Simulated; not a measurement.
# Fe4Ge4, r2SCAN: a self-consistent calculation at fixed positions

Program: an electronic-structure code (development build), plane waves with its own PAW datasets. The cell is a known structure type with other elements put in, then strained and with its atoms displaced. It was generated, and needn't be a real material.

## Input

Lengths are in Å, energies in eV and positions fractional. Keys for the starting density, mixing and convergence are left out.

```yaml
crystal:
  lattice:
    - [5.686154, -0.133371, 0.108413]
    - [-0.086217, 3.342271, 0.105918]
    - [0.115332, 0.174305, 6.020004]
  atoms:
    - { symbol: Fe, position: [0.00417, 0.247324, 0.155774] }
    - { symbol: Fe, position: [0.518739, 0.695208, 0.658654] }
    - { symbol: Fe, position: [0.488269, 0.205929, 0.32728] }
    - { symbol: Fe, position: [0.008011, 0.709974, 0.796048] }
    - { symbol: Ge, position: [0.178897, 0.211749, 0.577016] }
    - { symbol: Ge, position: [0.351169, 0.76712, 0.068445] }
    - { symbol: Ge, position: [0.678263, 0.22994, 0.921313] }
    - { symbol: Ge, position: [0.783903, 0.749802, 0.452022] }
kpoints:
  mp_grid: { grid: [3, 5, 3], shift: [0.0, 0.5, 0.5] }
magnetization:
  spin_polarized: false
scf:
  occupations: { method: fermi_dirac, width: 0.0814 }
  lower_state_search: "off"
hamiltonian:
  pseudopotentials: { kind: paw }
  xc: r2scan
basis:
  ecutwfc: 500
```

## Result

- Free energy: -35149.4657 eV per cell, -4393.6832 eV per atom (its zero depends on the PAW datasets)
- Energy extrapolated to zero smearing: -35149.3183 eV per cell
- Valence electrons: 120
- k-points at the start of the run: 23
- Spin: not polarised

Electrons near each atom are the smooth valence density's integral over a sphere (radii in Å: Fe 1.40, Ge 1.40). The spheres may overlap, only waves up to 11 Å⁻¹ are summed, and the values aren't ionic charges.

| Atom | Electrons |
|---|---|
| Fe 1 | 15.60 |
| Fe 2 | 16.43 |
| Fe 3 | 16.04 |
| Fe 4 | 15.97 |
| Ge 5 | 13.31 |
| Ge 6 | 13.18 |
| Ge 7 | 13.24 |
| Ge 8 | 13.74 |

Long-wave Fourier components of the smooth valence density, as its integral over the cell times exp(-iG·r), in electrons:

| h k l | d, Å | Re | Im |
|---|---|---|---|
| 0 0 1 | 6.008 | -3.11 | 4.06 |
| 1 0 0 | 5.677 | -4.66 | 1.64 |
| 1 0 1 | 4.213 | 5.20 | 2.80 |
| 1 0 -1 | 4.045 | 9.97 | -5.92 |
| 0 1 0 | 3.335 | 1.21 | -0.25 |
| 0 0 2 | 3.004 | -0.06 | -7.15 |
| 0 1 1 | 2.995 | -23.3 | -12.4 |
| 1 -1 0 | 2.942 | 1.30 | 1.19 |
| 0 1 -1 | 2.842 | 22.4 | 3.03 |
| 2 0 0 | 2.839 | 20.9 | -4.56 |
| 1 1 0 | 2.813 | -5.28 | -5.80 |
| 1 0 2 | 2.701 | -26.6 | -1.65 |
| 1 -1 -1 | 2.678 | -36.3 | 1.32 |
| 1 1 1 | 2.622 | 23.9 | 3.51 |

This state isn't known to be the ground state.
